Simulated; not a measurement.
# Hg6Sc2, PBE: a self-consistent calculation at fixed positions

Program: an electronic-structure code (development build), plane waves with its own PAW datasets. The cell is a slab in vacuum. It was generated, and needn't be a real material.

## Input

Lengths are in Å, energies in eV and positions fractional. Keys for the starting density, mixing and convergence are left out.

```yaml
crystal:
  lattice:
    - [6.313838, 0.0, 0.0]
    - [-0.037784, 4.717646, 0.0]
    - [0.0, 0.0, 20.76700295]
  atoms:
    - { symbol: Hg, position: [0.24765, 0.245983, 0.59069684] }
    - { symbol: Hg, position: [0.756644, 0.744127, 0.40930316] }
    - { symbol: Hg, position: [0.009164, 0.262294, 0.45639722] }
    - { symbol: Hg, position: [0.25791, 0.765611, 0.41327526] }
    - { symbol: Hg, position: [0.778167, 0.263738, 0.58638471] }
    - { symbol: Hg, position: [0.530676, 0.741106, 0.54388702] }
    - { symbol: Sc, position: [0.494411, 0.260396, 0.45816577] }
    - { symbol: Sc, position: [0.99504, 0.76545, 0.54419318] }
kpoints:
  mp_grid: { grid: [3, 4, 1], shift: [0.5, 0.5, 0.0] }
magnetization:
  spin_polarized: false
scf:
  occupations: { method: fermi_dirac, width: 0.0239 }
  lower_state_search: "off"
hamiltonian:
  pseudopotentials: { kind: paw }
  xc: pbe
efield:
  axis: 3
  dipole_correction: true
basis:
  ecutwfc: 420
```

## Result

- Free energy: -87151.7668 eV per cell, -10893.9708 eV per atom (its zero depends on the PAW datasets)
- Energy extrapolated to zero smearing: -87151.7529 eV per cell
- Valence electrons: 142
- k-points at the start of the run: 6
- Spin: not polarised

Electrons near each atom are the smooth valence density's integral over a sphere (radii in Å: Hg 1.40, Sc 1.40). The spheres may overlap, only waves up to 11 Å⁻¹ are summed, and the values aren't ionic charges.

| Atom | Electrons |
|---|---|
| Hg 1 | 18.58 |
| Hg 2 | 18.58 |
| Hg 3 | 18.67 |
| Hg 4 | 18.61 |
| Hg 5 | 18.64 |
| Hg 6 | 18.67 |
| Sc 7 | 9.42 |
| Sc 8 | 9.46 |

Long-wave Fourier components of the smooth valence density, as its integral over the cell times exp(-iG·r), in electrons:

| h k l | d, Å | Re | Im |
|---|---|---|---|
| 0 0 1 | 20.767 | -126 | 0.15 |
| 0 0 2 | 10.383 | 84.0 | -0.28 |
| 0 0 3 | 6.922 | -30.7 | 0.37 |
| 1 0 0 | 6.314 | 3.55 | 2.09 |
| 1 0 1 | 6.041 | -3.46 | -4.76 |
| 1 0 -1 | 6.041 | -2.54 | 0.70 |
| 1 0 2 | 5.395 | 3.09 | 7.39 |
| 1 0 -2 | 5.395 | 0.02 | -3.68 |
| 0 0 4 | 5.192 | -17.4 | -0.39 |
| 0 1 0 | 4.718 | -1.89 | -0.03 |
| 1 0 3 | 4.665 | -3.14 | -9.84 |
| 1 0 -3 | 4.665 | 3.64 | 6.76 |
| 0 1 1 | 4.600 | 22.7 | -0.46 |
| 0 1 -1 | 4.600 | -19.0 | 0.61 |

This state isn't known to be the ground state.
